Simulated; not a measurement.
# YbMg2InAl, r2SCAN: a self-consistent calculation at fixed positions

Program: an electronic-structure code (development build), plane waves with its own PAW datasets. The cell is a crystal's, with a point defect. It was generated, and needn't be a real material.

## Input

Lengths are in Å, energies in eV and positions fractional. Keys for the starting density, mixing and convergence are left out.

```yaml
crystal:
  lattice:
    - [2.148692, 3.784676, 0.032828]
    - [-2.1493, 3.785027, -0.031363]
    - [0.10837, 0.001428, 7.384404]
  atoms:
    - { symbol: Yb, position: [0.030227, 0.967973, 0.000156] }
    - { symbol: Mg, position: [0.386158, 0.300171, 0.740972] }
    - { symbol: Mg, position: [0.704237, 0.627584, 0.266062] }
    - { symbol: In, position: [0.337713, 0.327088, 0.385949] }
    - { symbol: Al, position: [0.642689, 0.680927, 0.636326] }
kpoints:
  mp_grid: { grid: [5, 5, 3], shift: [0.5, 0.5, 0.5] }
magnetization:
  spin_polarized: false
scf:
  occupations: { method: fermi_dirac }
  lower_state_search: standard
hamiltonian:
  pseudopotentials: { kind: paw }
  xc: r2scan
basis:
  ecutwfc: 500
```

## Result

- Free energy: -23809.0932 eV per cell, -4761.8186 eV per atom (its zero depends on the PAW datasets)
- Energy extrapolated to zero smearing: -23809.0103 eV per cell
- Valence electrons: 60
- k-points at the start of the run: 38
- Spin: not polarised

Electrons near each atom are the smooth valence density's integral over a sphere (radii in Å: Yb 1.40, Mg 1.40, In 1.40, Al 1.40). The spheres may overlap, only waves up to 11 Å⁻¹ are summed, and the values aren't ionic charges.

| Atom | Electrons |
|---|---|
| Yb 1 | 21.98 |
| Mg 2 | 9.24 |
| Mg 3 | 9.19 |
| In 4 | 11.65 |
| Al 5 | 2.03 |

Long-wave Fourier components of the smooth valence density, as its integral over the cell times exp(-iG·r), in electrons:

| h k l | d, Å | Re | Im |
|---|---|---|---|
| 0 0 1 | 7.382 | 10.3 | -5.90 |
| 1 1 0 | 3.785 | 6.47 | 7.43 |
| 0 1 0 | 3.737 | 5.55 | -5.14 |
| 1 0 0 | 3.736 | 4.56 | -7.95 |
| 0 0 2 | 3.691 | 4.10 | 8.46 |
| 1 0 1 | 3.369 | 28.1 | 0.16 |
| 0 1 -1 | 3.369 | 13.8 | 3.30 |
| 1 1 1 | 3.369 | 13.3 | -1.22 |
| 1 1 -1 | 3.367 | 29.4 | -7.78 |
| 0 1 1 | 3.300 | 27.6 | 13.5 |
| 1 0 -1 | 3.299 | 14.1 | 2.27 |
| 1 0 2 | 2.660 | 25.4 | -8.73 |
| 0 1 -2 | 2.660 | 16.8 | 7.56 |
| 1 1 2 | 2.643 | 16.6 | -3.12 |

This state isn't known to be the ground state.
